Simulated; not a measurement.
# Ni2F4, r2SCAN: a self-consistent calculation at fixed positions

Program: an electronic-structure code (development build), plane waves with its own PAW datasets. The cell is a known structure type with other elements put in, at an estimated volume. It was generated, and needn't be a real material.

## Input

Lengths are in Å, energies in eV and positions fractional. Keys for the starting density, mixing and convergence are left out.

```yaml
crystal:
  lattice:
    - [4.59826473, 0.0, 0.0]
    - [0.0, 4.59826473, 0.0]
    - [0.0, 0.0, 3.02267703]
  atoms:
    - { symbol: Ni, position: [0.0, 0.0, 0.0], spin: 2.0 }
    - { symbol: Ni, position: [0.5, 0.5, 0.5], spin: -2.0 }
    - { symbol: F, position: [0.304, 0.304, 0.0] }
    - { symbol: F, position: [0.696, 0.696, 0.0] }
    - { symbol: F, position: [0.804, 0.196, 0.5] }
    - { symbol: F, position: [0.196, 0.804, 0.5] }
kpoints:
  mp_grid: { grid: [4, 4, 6], shift: [0.0, 0.0, 0.5] }
magnetization:
  spin_polarized: true
scf:
  occupations: { method: gaussian, width: 0.0309 }
hamiltonian:
  pseudopotentials: { kind: paw }
  xc: r2scan
basis:
  ecutwfc: 500
```

## Result

- Free energy: -14931.5009 eV per cell, -2488.5835 eV per atom (its zero depends on the PAW datasets)
- Energy extrapolated to zero smearing: -14931.5009 eV per cell
- Valence electrons: 64
- k-points at the start of the run: 21
- Spin: collinear
- Total spin moment of the cell: about 0.0 μB

Electrons near each atom are the smooth valence density's integral over a sphere (radii in Å: Ni 1.38, F 0.96). The spheres may overlap, only waves up to 11 Å⁻¹ are summed, and the values aren't ionic charges. The spin moments are the program's own, from other spheres that don't overlap.

| Atom | Electrons | Spin moment, μB |
|---|---|---|
| Ni 1 | 17.78 | 1.70 |
| Ni 2 | 17.78 | -1.70 |
| F 3 | 6.78 | -0.04 |
| F 4 | 6.78 | -0.04 |
| F 5 | 6.78 | 0.04 |
| F 6 | 6.78 | 0.04 |

Long-wave Fourier components of the smooth valence density, as its integral over the cell times exp(-iG·r), in electrons:

| h k l | d, Å | Re | Im |
|---|---|---|---|
| 1 1 0 | 3.252 | 30.2 | 0.00 |
| 1 -1 0 | 3.252 | 30.2 | 0.00 |
| 0 1 1 | 2.526 | 18.1 | 0.00 |
| 0 1 -1 | 2.526 | 18.1 | 0.00 |
| 1 0 1 | 2.526 | 18.1 | 0.00 |
| 1 0 -1 | 2.526 | 18.1 | 0.00 |
| 0 2 0 | 2.299 | 9.06 | 0.00 |
| 2 0 0 | 2.299 | 9.06 | 0.00 |
| 1 1 1 | 2.214 | -15.8 | 0.00 |
| 1 1 -1 | 2.214 | -15.8 | 0.00 |
| 1 -1 1 | 2.214 | 15.8 | 0.00 |
| 1 -1 -1 | 2.214 | 15.8 | 0.00 |
| 1 2 0 | 2.056 | 9.77 | 0.00 |
| 1 -2 0 | 2.056 | -9.77 | 0.00 |

This state isn't known to be the ground state.
